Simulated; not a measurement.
# Rb2AuBrO2, a composed functional: a self-consistent calculation at fixed positions

Program: an electronic-structure code (development build), plane waves with its own PAW datasets. The cell is a known structure type with other elements put in, at an estimated volume. It was generated, and needn't be a real material.

## Input

Lengths are in Å, energies in eV and positions fractional. Keys for the starting density, mixing and convergence are left out.

```yaml
crystal:
  lattice:
    - [4.427911, 0.0, 0.0]
    - [-2.213956, 3.834689, 0.0]
    - [-2.213956, 1.27823, 10.142162]
  atoms:
    - { symbol: Rb, position: [0.7475, 0.2525, 0.2425] }
    - { symbol: Rb, position: [0.2525, 0.7475, 0.7575] }
    - { symbol: Au, position: [0.5, 0.5, 0.5] }
    - { symbol: Br, position: [0.0, 0.0, 0.0] }
    - { symbol: O, position: [0.439, 0.561, 0.317] }
    - { symbol: O, position: [0.561, 0.439, 0.683] }
kpoints:
  mp_grid: { grid: [3, 3, 1], shift: [0, 0, 0] }
magnetization:
  spin_polarized: false
scf:
  occupations: { method: fermi_dirac }
hamiltonian:
  pseudopotentials: { kind: paw }
  xc:
    exchange: pbe
    correlation: pbe
    exx: { coeff: 0.419, omega: 0.16 }
basis:
  ecutwfc: 420
```

## Result

The hybrid ran on the mesh above. Its free energy and density were then corrected to a 5×5×2 mesh, by adding the change that a PBE run showed between the two meshes.

- Free energy: -23615.5460 eV per cell, -3935.9243 eV per atom (its zero depends on the PAW datasets)
- Valence electrons: 56
- k-points at the start of the run: 4
- Spin: not polarised

Electrons near each atom are the smooth valence density's integral over a sphere (radii in Å: Rb 1.40, Au 1.40, Br 1.40, O 0.95). The spheres may overlap, only waves up to 11 Å⁻¹ are summed, and the values aren't ionic charges.

| Atom | Electrons |
|---|---|
| Rb 1 | 7.50 |
| Rb 2 | 7.50 |
| Au 3 | 18.31 |
| Br 4 | 6.08 |
| O 5 | 5.60 |
| O 6 | 5.60 |

Long-wave Fourier components of the smooth valence density, as its integral over the cell times exp(-iG·r), in electrons:

| h k l | d, Å | Re | Im |
|---|---|---|---|
| 0 0 1 | 10.142 | -15.3 | 0.00 |
| 0 0 2 | 5.071 | 0.64 | 0.00 |
| 0 1 0 | 3.805 | -19.2 | 0.00 |
| 1 0 0 | 3.805 | -19.2 | 0.00 |
| 1 -1 -1 | 3.805 | -19.1 | 0.00 |
| 0 1 1 | 3.718 | 14.3 | 0.00 |
| 1 0 -1 | 3.718 | 14.3 | 0.00 |
| 1 -1 0 | 3.718 | 14.1 | 0.00 |
| 0 1 -1 | 3.424 | 26.6 | 0.00 |
| 1 0 1 | 3.424 | 26.6 | 0.00 |
| 1 -1 -2 | 3.424 | 26.5 | 0.00 |
| 0 0 3 | 3.381 | -1.44 | 0.00 |
| 0 1 2 | 3.244 | -6.52 | 0.00 |
| 1 -1 1 | 3.244 | -6.53 | 0.00 |

This state isn't known to be the ground state.
